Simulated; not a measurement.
# IrY, PBE +U: a self-consistent calculation at fixed positions

Program: an electronic-structure code (development build), plane waves with its own PAW datasets. The cell matches entry 1523282 of the Crystallography Open Database, at 0.973 times its volume per atom.

## Input

Lengths are in Å, energies in eV and positions fractional. Keys for the starting density, mixing and convergence are left out.

```yaml
crystal:
  lattice:
    - [3.368736, 0.0, 0.0]
    - [0.0, 3.368736, 0.0]
    - [0.0, 0.0, 3.368736]
  atoms:
    - { symbol: Ir, position: [0.0, 0.0, 0.0] }
    - { symbol: "Y", position: [0.5, 0.5, 0.5] }
kpoints:
  mp_grid: { grid: [5, 5, 5], shift: [0.0, 0.0, 0.0] }
magnetization:
  spin_polarized: false
scf:
  occupations: { method: fermi_dirac }
  lower_state_search: "off"
hamiltonian:
  pseudopotentials: { kind: paw }
  xc: pbe
  hubbard:
    projectors: all-electron-ortho-atomic
    sites: [{ species: Ir, l: d, u_eff: 3.89 }]
basis:
  ecutwfc: 420
```

## Result

- Free energy: -15782.9158 eV per cell, -7891.4579 eV per atom (its zero depends on the PAW datasets)
- Energy extrapolated to zero smearing: -15782.9155 eV per cell
- Valence electrons: 28
- k-points at the start of the run: 10
- Spin: not polarised

Electrons near each atom are the smooth valence density's integral over a sphere (radii in Å: Ir 1.40, Y 1.40). The spheres may overlap, only waves up to 11 Å⁻¹ are summed, and the values aren't ionic charges.

| Atom | Electrons |
|---|---|
| Ir 1 | 16.10 |
| Y 2 | 9.06 |

Eigenvalues of the Hubbard occupation matrices (for one spin):

- Ir 1 5d: 0.75 0.75 0.89 0.89 0.89

Long-wave Fourier components of the smooth valence density, as its integral over the cell times exp(-iG·r), in electrons:

| h k l | d, Å | Re | Im |
|---|---|---|---|
| 0 0 1 | 3.369 | 5.22 | 0.00 |
| 0 1 0 | 3.369 | 5.22 | 0.00 |
| 1 0 0 | 3.369 | 5.22 | 0.00 |
| 0 1 1 | 2.382 | 11.4 | 0.00 |
| 0 1 -1 | 2.382 | 11.4 | 0.00 |
| 1 0 1 | 2.382 | 11.4 | 0.00 |
| 1 0 -1 | 2.382 | 11.4 | 0.00 |
| 1 1 0 | 2.382 | 11.4 | 0.00 |
| 1 -1 0 | 2.382 | 11.4 | 0.00 |
| 1 1 1 | 1.945 | 2.63 | 0.00 |
| 1 1 -1 | 1.945 | 2.63 | 0.00 |
| 1 -1 1 | 1.945 | 2.63 | 0.00 |
| 1 -1 -1 | 1.945 | 2.63 | 0.00 |
| 0 0 2 | 1.684 | 5.75 | 0.00 |

This state isn't known to be the ground state.
